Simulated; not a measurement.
# K2In2Te4, r2SCANh: a self-consistent calculation at fixed positions

Program: an electronic-structure code (development build), plane waves with its own PAW datasets. The cell is strained, with displaced atoms. It was generated, and needn't be a real material.

## Input

Lengths are in Å, energies in eV and positions fractional. Keys for the starting density, mixing and convergence are left out.

```yaml
crystal:
  lattice:
    - [-4.244489, 4.202708, 3.731522]
    - [4.0387, -4.176014, 3.458151]
    - [4.275348, 4.206873, -3.700133]
  atoms:
    - { symbol: K, position: [0.258087, 0.262609, 0.01302] }
    - { symbol: K, position: [0.75164, 0.761296, 0.997209] }
    - { symbol: In, position: [0.753107, 0.263129, 0.502221] }
    - { symbol: In, position: [0.26953, 0.778959, 0.504023] }
    - { symbol: Te, position: [0.172515, 0.320099, 0.487841] }
    - { symbol: Te, position: [0.333265, 0.821418, 0.15035] }
    - { symbol: Te, position: [0.816985, 0.676696, 0.484509] }
    - { symbol: Te, position: [0.679734, 0.194006, 0.860788] }
kpoints:
  mp_grid: { grid: [2, 2, 2], shift: [0, 0, 0] }
magnetization:
  spin_polarized: false
scf:
  occupations: { method: fermi_dirac }
hamiltonian:
  pseudopotentials: { kind: paw }
  xc: r2scanh
basis:
  ecutwfc: 500
```

## Result

The hybrid ran on the mesh above. Its free energy and density were then corrected to a 4×4×3 mesh, by adding the change that an r2SCAN run showed between the two meshes.

- Free energy: -42294.4287 eV per cell, -5286.8036 eV per atom (its zero depends on the PAW datasets)
- Valence electrons: 108
- k-points at the start of the run: 8
- Spin: not polarised

Electrons near each atom are the smooth valence density's integral over a sphere (radii in Å: K 1.40, In 1.40, Te 1.40). The spheres may overlap, only waves up to 11 Å⁻¹ are summed, and the values aren't ionic charges.

| Atom | Electrons |
|---|---|
| K 1 | 7.85 |
| K 2 | 7.85 |
| In 3 | 11.49 |
| In 4 | 11.48 |
| Te 5 | 14.19 |
| Te 6 | 14.23 |
| Te 7 | 14.21 |
| Te 8 | 14.22 |

Long-wave Fourier components of the smooth valence density, as the integral over the cell of the density times exp(-iG·r), in electrons:

| h k l | d, Å | Re | Im |
|---|---|---|---|
| 0 0 1 | 5.931 | -17.6 | -3.02 |
| 1 -1 0 | 5.886 | -17.4 | -0.48 |
| 1 0 -1 | 5.593 | 0.52 | 0.54 |
| 1 0 0 | 5.482 | -2.06 | 0.98 |
| 0 1 -1 | 5.440 | -1.94 | -0.62 |
| 0 1 0 | 5.283 | -0.26 | -0.76 |
| 1 -1 1 | 4.205 | 3.78 | -0.33 |
| 1 -1 -1 | 4.152 | 0.95 | 2.70 |
| 1 1 -1 | 3.590 | 15.2 | 1.85 |
| 1 0 -2 | 3.381 | 29.9 | -0.69 |
| 2 -1 -1 | 3.374 | -28.1 | 0.64 |
| 2 -1 0 | 3.362 | 31.8 | 0.76 |
| 0 1 -2 | 3.360 | -27.3 | 0.91 |
| 1 0 1 | 3.307 | -28.6 | 0.43 |

This state isn't known to be the ground state.
